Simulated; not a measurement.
# HGeSrGa, r2SCAN: a self-consistent calculation at fixed positions

Program: an electronic-structure code (development build), plane waves with its own PAW datasets. The cell is a known structure type with other elements put in, at an estimated volume, with no exact symmetry. It was generated, and needn't be a real material.

## Input

Lengths are in Å, energies in eV and positions fractional. Keys for the starting density, mixing and convergence are left out.

```yaml
crystal:
  lattice:
    - [2.15798404, 3.64855699, 0.0174858]
    - [-2.08946822, 3.60899841, 0.03513789]
    - [-0.02085131, 0.03589018, 5.05322336]
  atoms:
    - { symbol: H, position: [0.753122, 0.612024, 0.867287] }
    - { symbol: Ge, position: [0.346127, 0.317496, 0.407981] }
    - { symbol: Sr, position: [0.014895, 0.97323, 0.985358] }
    - { symbol: Ga, position: [0.642782, 0.730734, 0.577788] }
kpoints:
  mp_grid: { grid: [5, 5, 4], shift: [0.0, 0.5, 0.0] }
magnetization:
  spin_polarized: false
scf:
  occupations: { method: fermi_dirac }
  lower_state_search: "off"
hamiltonian:
  pseudopotentials: { kind: paw }
  xc: r2scan
basis:
  ecutwfc: 500
```

## Result

- Free energy: -11665.9056 eV per cell, -2916.4764 eV per atom (its zero depends on the PAW datasets)
- Energy extrapolated to zero smearing: -11665.9051 eV per cell
- Valence electrons: 38
- k-points at the start of the run: 51
- Spin: not polarised

Electrons near each atom are the smooth valence density's integral over a sphere (radii in Å: H 0.66, Ge 1.40, Sr 1.40, Ga 1.40). The spheres may overlap, only waves up to 11 Å⁻¹ are summed, and the values aren't ionic charges.

| Atom | Electrons |
|---|---|
| H 1 | 0.74 |
| Ge 2 | 13.07 |
| Sr 3 | 8.07 |
| Ga 4 | 12.39 |

Long-wave Fourier components of the smooth valence density, as the integral over the cell of the density times exp(-iG·r), in electrons:

| h k l | d, Å | Re | Im |
|---|---|---|---|
| 0 0 1 | 5.053 | -12.3 | -0.07 |
| 1 0 0 | 3.696 | -6.77 | -0.80 |
| 0 1 0 | 3.635 | -0.75 | 1.52 |
| 1 1 0 | 3.628 | -7.50 | 1.94 |
| 1 0 -1 | 2.983 | 22.3 | -0.33 |
| 1 0 1 | 2.983 | 5.94 | 1.26 |
| 0 1 1 | 2.971 | -1.09 | 2.19 |
| 1 1 1 | 2.967 | 21.9 | -1.40 |
| 0 1 -1 | 2.931 | 17.7 | -1.20 |
| 1 1 -1 | 2.927 | 5.91 | -1.03 |
| 0 0 2 | 2.526 | 11.6 | 2.39 |
| 1 -1 0 | 2.123 | 16.5 | 1.34 |
| 2 1 0 | 2.119 | 17.8 | -1.62 |
| 0 1 2 | 2.089 | 12.6 | -0.39 |

This state isn't known to be the ground state.
